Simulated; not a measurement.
# As5Mo4, PBE: a self-consistent calculation at fixed positions

Program: an electronic-structure code (development build), plane waves with its own PAW datasets. The cell is a known structure type with other elements put in, then strained and with its atoms displaced. It was generated, and needn't be a real material.

## Input

Lengths are in Å, energies in eV and positions fractional. Keys for the starting density, mixing and convergence are left out.

```yaml
crystal:
  lattice:
    - [-0.042657, 0.086843, 3.277987]
    - [5.049935, -4.913942, 1.451904]
    - [5.054445, 4.875794, -1.575158]
  atoms:
    - { symbol: As, position: [0.992581, 0.026615, 0.988515] }
    - { symbol: As, position: [0.288213, 0.041657, 0.692783] }
    - { symbol: As, position: [0.377195, 0.310866, 0.066976] }
    - { symbol: As, position: [0.748388, 0.957139, 0.341459] }
    - { symbol: As, position: [0.560171, 0.678824, 0.97633] }
    - { symbol: Mo, position: [0.053127, 0.225057, 0.323024] }
    - { symbol: Mo, position: [0.243162, 0.651939, 0.198465] }
    - { symbol: Mo, position: [0.898181, 0.810675, 0.660553] }
    - { symbol: Mo, position: [0.678587, 0.359008, 0.737613] }
kpoints:
  mp_grid: { grid: [6, 3, 3], shift: [0.5, 0.5, 0.0] }
magnetization:
  spin_polarized: false
scf:
  occupations: { method: fermi_dirac }
  lower_state_search: "off"
hamiltonian:
  pseudopotentials: { kind: paw }
  xc: pbe
basis:
  ecutwfc: 420
```

## Result

- Free energy: -44096.3816 eV per cell, -4899.5980 eV per atom (its zero depends on the PAW datasets)
- Energy extrapolated to zero smearing: -44096.2300 eV per cell
- Valence electrons: 131
- k-points at the start of the run: 27
- Spin: not polarised

Electrons near each atom are the smooth valence density's integral over a sphere (radii in Å: As 1.40, Mo 1.40). The spheres may overlap, only waves up to 11 Å⁻¹ are summed, and the values aren't ionic charges.

| Atom | Electrons |
|---|---|
| As 1 | 14.22 |
| As 2 | 14.65 |
| As 3 | 14.42 |
| As 4 | 14.45 |
| As 5 | 14.73 |
| Mo 6 | 12.78 |
| Mo 7 | 12.94 |
| Mo 8 | 12.87 |
| Mo 9 | 12.28 |

Long-wave Fourier components of the smooth valence density, as its integral over the cell times exp(-iG·r), in electrons:

| h k l | d, Å | Re | Im |
|---|---|---|---|
| 0 1 0 | 7.082 | 20.5 | -2.76 |
| 0 0 1 | 7.035 | 18.4 | -1.31 |
| 0 1 1 | 5.051 | -14.7 | 5.00 |
| 0 1 -1 | 4.933 | -10.9 | -3.58 |
| 0 2 0 | 3.541 | -5.08 | -0.71 |
| 0 0 2 | 3.518 | -9.14 | -8.48 |
| 0 2 1 | 3.193 | -14.6 | -4.33 |
| 0 1 2 | 3.180 | 0.61 | 11.9 |
| 1 0 0 | 3.157 | 1.80 | -1.28 |
| 1 0 -1 | 3.138 | -4.76 | -3.98 |
| 0 2 -1 | 3.133 | 2.67 | -17.6 |
| 0 1 -2 | 3.121 | -4.13 | -3.11 |
| 1 1 0 | 3.092 | 9.91 | 1.87 |
| 1 1 -1 | 3.060 | -1.34 | -5.22 |

This state isn't known to be the ground state.
